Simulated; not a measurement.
# Se2LaNa, a composed functional: a self-consistent calculation at fixed positions

Program: an electronic-structure code (development build), plane waves with its own PAW datasets. The cell is a known structure type with other elements put in, then strained and with its atoms displaced. It was generated, and needn't be a real material.

## Input

Lengths are in Å, energies in eV and positions fractional. Keys for the starting density, mixing and convergence are left out.

```yaml
crystal:
  lattice:
    - [4.295038, -0.101848, 0.029049]
    - [-2.235722, 3.771087, 0.062036]
    - [-2.127135, 1.442489, 7.448579]
  atoms:
    - { symbol: Se, position: [0.275672, 0.770219, 0.757324] }
    - { symbol: Se, position: [0.745824, 0.197028, 0.272671] }
    - { symbol: La, position: [0.453317, 0.427296, 0.530984] }
    - { symbol: Na, position: [0.970911, 0.906505, 0.054147] }
kpoints:
  mp_grid: { grid: [3, 3, 2], shift: [0, 0, 0] }
magnetization:
  spin_polarized: false
scf:
  occupations: { method: fermi_dirac, width: 0.0341 }
hamiltonian:
  pseudopotentials: { kind: paw }
  xc:
    exchange: pbe
    correlation: pbe
    exx: { coeff: 0.269, omega: 0.192 }
basis:
  ecutwfc: 420
```

## Result

The hybrid ran on the mesh above. Its free energy and density were then corrected to a 5×5×3 mesh, by adding the change that a PBE run showed between the two meshes.

- Free energy: -18690.0245 eV per cell, -4672.5061 eV per atom (its zero depends on the PAW datasets)
- Valence electrons: 52
- k-points at the start of the run: 10
- Spin: not polarised

Electrons near each atom are the smooth valence density's integral over a sphere (radii in Å: Se 1.40, La 1.40, Na 1.40). The spheres may overlap, only waves up to 11 Å⁻¹ are summed, and the values aren't ionic charges.

| Atom | Electrons |
|---|---|
| Se 1 | 15.14 |
| Se 2 | 15.08 |
| La 3 | 8.12 |
| Na 4 | 8.21 |

Long-wave Fourier components of the smooth valence density, as the integral over the cell of the density times exp(-iG·r), in electrons:

| h k l | d, Å | Re | Im |
|---|---|---|---|
| 0 0 1 | 7.432 | -2.34 | -0.95 |
| 1 -1 -1 | 3.746 | -0.43 | -0.47 |
| 0 0 2 | 3.716 | -13.7 | -1.95 |
| 0 1 0 | 3.640 | 6.87 | 2.22 |
| 1 0 0 | 3.612 | -0.25 | -0.08 |
| 1 -1 0 | 3.584 | -12.2 | 0.45 |
| 0 1 1 | 3.569 | -12.1 | 2.87 |
| 1 0 -1 | 3.428 | -13.2 | 5.19 |
| 1 -1 -2 | 3.149 | 33.3 | 3.22 |
| 1 0 1 | 3.095 | 32.9 | -4.26 |
| 0 1 -1 | 3.034 | 27.9 | 11.9 |
| 0 1 2 | 2.914 | 0.00 | -0.66 |
| 1 -1 1 | 2.879 | 5.20 | -4.19 |
| 1 0 -2 | 2.776 | 5.45 | 3.17 |

This state isn't known to be the ground state.
